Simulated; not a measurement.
# In2Mn2O8H2, PBE: a self-consistent calculation at fixed positions

Program: an electronic-structure code (development build), plane waves with its own PAW datasets. The cell is a known structure type with other elements put in, then strained and with its atoms displaced. It was generated, and needn't be a real material.

## Input

Lengths are in Å, energies in eV and positions fractional. Keys for the starting density, mixing and convergence are left out.

```yaml
crystal:
  lattice:
    - [4.287618, 0.115853, -0.041684]
    - [2.004598, -4.912395, -0.006937]
    - [0.058352, 0.015717, -5.621602]
  atoms:
    - { symbol: In, position: [0.761594, 0.397307, 0.648865] }
    - { symbol: In, position: [0.150721, 0.607006, 0.141769] }
    - { symbol: Mn, position: [0.471713, 0.004229, 0.902347] }
    - { symbol: Mn, position: [0.462948, 0.995069, 0.404509] }
    - { symbol: O, position: [0.707675, 0.114312, 0.643077] }
    - { symbol: O, position: [0.804216, 0.898048, 0.153471] }
    - { symbol: O, position: [0.041622, 0.312368, 0.429336] }
    - { symbol: O, position: [0.353458, 0.687374, 0.924462] }
    - { symbol: O, position: [0.581251, 0.313952, 0.424228] }
    - { symbol: O, position: [0.894332, 0.684686, 0.922764] }
    - { symbol: O, position: [0.212702, 0.185049, 0.145722] }
    - { symbol: O, position: [0.385108, 0.825939, 0.639906] }
    - { symbol: H, position: [0.034518, 0.332665, 0.134623] }
    - { symbol: H, position: [0.35988, 0.675445, 0.635645] }
kpoints:
  mp_grid: { grid: [5, 4, 3], shift: [0.5, 0.5, 0.0] }
magnetization:
  spin_polarized: false
scf:
  occupations: { method: fermi_dirac }
  lower_state_search: "off"
hamiltonian:
  pseudopotentials: { kind: paw }
  xc: pbe
basis:
  ecutwfc: 420
```

## Result

- Free energy: -23520.7827 eV per cell, -1680.0559 eV per atom (its zero depends on the PAW datasets)
- Energy extrapolated to zero smearing: -23520.6195 eV per cell
- Valence electrons: 106
- k-points at the start of the run: 30
- Spin: not polarised

Electrons near each atom are the smooth valence density's integral over a sphere (radii in Å: In 1.40, Mn 1.40, O 0.95, H 0.66). The spheres may overlap, only waves up to 11 Å⁻¹ are summed, and the values aren't ionic charges.

| Atom | Electrons |
|---|---|
| In 1 | 14.81 |
| In 2 | 14.56 |
| Mn 3 | 15.96 |
| Mn 4 | 16.25 |
| O 5 | 6.09 |
| O 6 | 5.91 |
| O 7 | 6.00 |
| O 8 | 6.05 |
| O 9 | 6.01 |
| O 10 | 6.01 |
| O 11 | 6.12 |
| O 12 | 6.22 |
| H 13 | 1.38 |
| H 14 | 1.50 |

Long-wave Fourier components of the smooth valence density, as its integral over the cell times exp(-iG·r), in electrons:

| h k l | d, Å | Re | Im |
|---|---|---|---|
| 0 0 1 | 5.621 | -0.24 | 0.29 |
| 0 1 0 | 4.965 | 13.2 | -0.18 |
| 1 0 0 | 4.013 | -17.8 | -2.21 |
| 1 1 0 | 3.856 | -18.1 | -2.45 |
| 0 1 -1 | 3.730 | 1.70 | 20.2 |
| 0 1 1 | 3.712 | -2.87 | 19.4 |
| 1 0 1 | 3.298 | -4.00 | -20.4 |
| 1 0 -1 | 3.235 | 19.6 | -1.49 |
| 1 1 1 | 3.204 | 3.26 | 22.2 |
| 1 1 -1 | 3.156 | -19.6 | 2.82 |
| 0 0 2 | 2.810 | 8.91 | 1.36 |
| 1 -1 0 | 2.691 | -32.0 | -1.20 |
| 1 2 0 | 2.552 | -29.6 | -0.96 |
| 0 2 0 | 2.482 | 6.99 | 0.18 |

This state isn't known to be the ground state.
